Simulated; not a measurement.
# AgZr3, a composed functional: a self-consistent calculation at fixed positions

Program: an electronic-structure code (development build), plane waves with its own PAW datasets. The cell matches entry 1509571 of the Crystallography Open Database, at 1.042 times its volume per atom.

## Input

Lengths are in Å, energies in eV and positions fractional. Keys for the starting density, mixing and convergence are left out.

```yaml
crystal:
  lattice:
    - [4.62848916, 0.0, 0.0]
    - [0.0, 4.62848916, 0.0]
    - [0.0, 0.0, 4.04055142]
  atoms:
    - { symbol: Ag, position: [0.0, 0.0, 0.0] }
    - { symbol: Zr, position: [0.5, 0.5, 0.0] }
    - { symbol: Zr, position: [0.0, 0.5, 0.5] }
    - { symbol: Zr, position: [0.5, 0.0, 0.5] }
kpoints:
  mp_grid: { grid: [4, 4, 5], shift: [0.5, 0.5, 0.5] }
magnetization:
  spin_polarized: false
scf:
  occupations: { method: fermi_dirac }
  lower_state_search: "off"
hamiltonian:
  pseudopotentials: { kind: paw }
  xc: { exchange: { pbe: 0.89, rpbe: 0.11 }, correlation: vwn5 }
basis:
  ecutwfc: 420
```

## Result

- Free energy: -20333.8806 eV per cell, -5083.4702 eV per atom (its zero depends on the PAW datasets)
- Energy extrapolated to zero smearing: -20333.7857 eV per cell
- Valence electrons: 55
- k-points at the start of the run: 9
- Spin: not polarised

Electrons near each atom are the smooth valence density's integral over a sphere (radii in Å: Ag 1.40, Zr 1.40). The spheres may overlap, only waves up to 11 Å⁻¹ are summed, and the values aren't ionic charges.

| Atom | Electrons |
|---|---|
| Ag 1 | 18.23 |
| Zr 2 | 10.18 |
| Zr 3 | 10.09 |
| Zr 4 | 10.09 |

Long-wave Fourier components of the smooth valence density, as its integral over the cell times exp(-iG·r), in electrons:

| h k l | d, Å | Re | Im |
|---|---|---|---|
| 0 1 0 | 4.628 | 7.12 | 0.00 |
| 1 0 0 | 4.628 | 7.12 | 0.00 |
| 0 0 1 | 4.041 | 7.13 | 0.00 |
| 1 1 0 | 3.273 | 6.97 | 0.00 |
| 1 -1 0 | 3.273 | 6.97 | 0.00 |
| 0 1 1 | 3.044 | 6.82 | 0.00 |
| 0 1 -1 | 3.044 | 6.82 | 0.00 |
| 1 0 1 | 3.044 | 6.82 | 0.00 |
| 1 0 -1 | 3.044 | 6.82 | 0.00 |
| 1 1 1 | 2.543 | 25.3 | 0.00 |
| 1 1 -1 | 2.543 | 25.3 | 0.00 |
| 1 -1 1 | 2.543 | 25.3 | 0.00 |
| 1 -1 -1 | 2.543 | 25.3 | 0.00 |
| 0 2 0 | 2.314 | 22.4 | 0.00 |

This state isn't known to be the ground state.
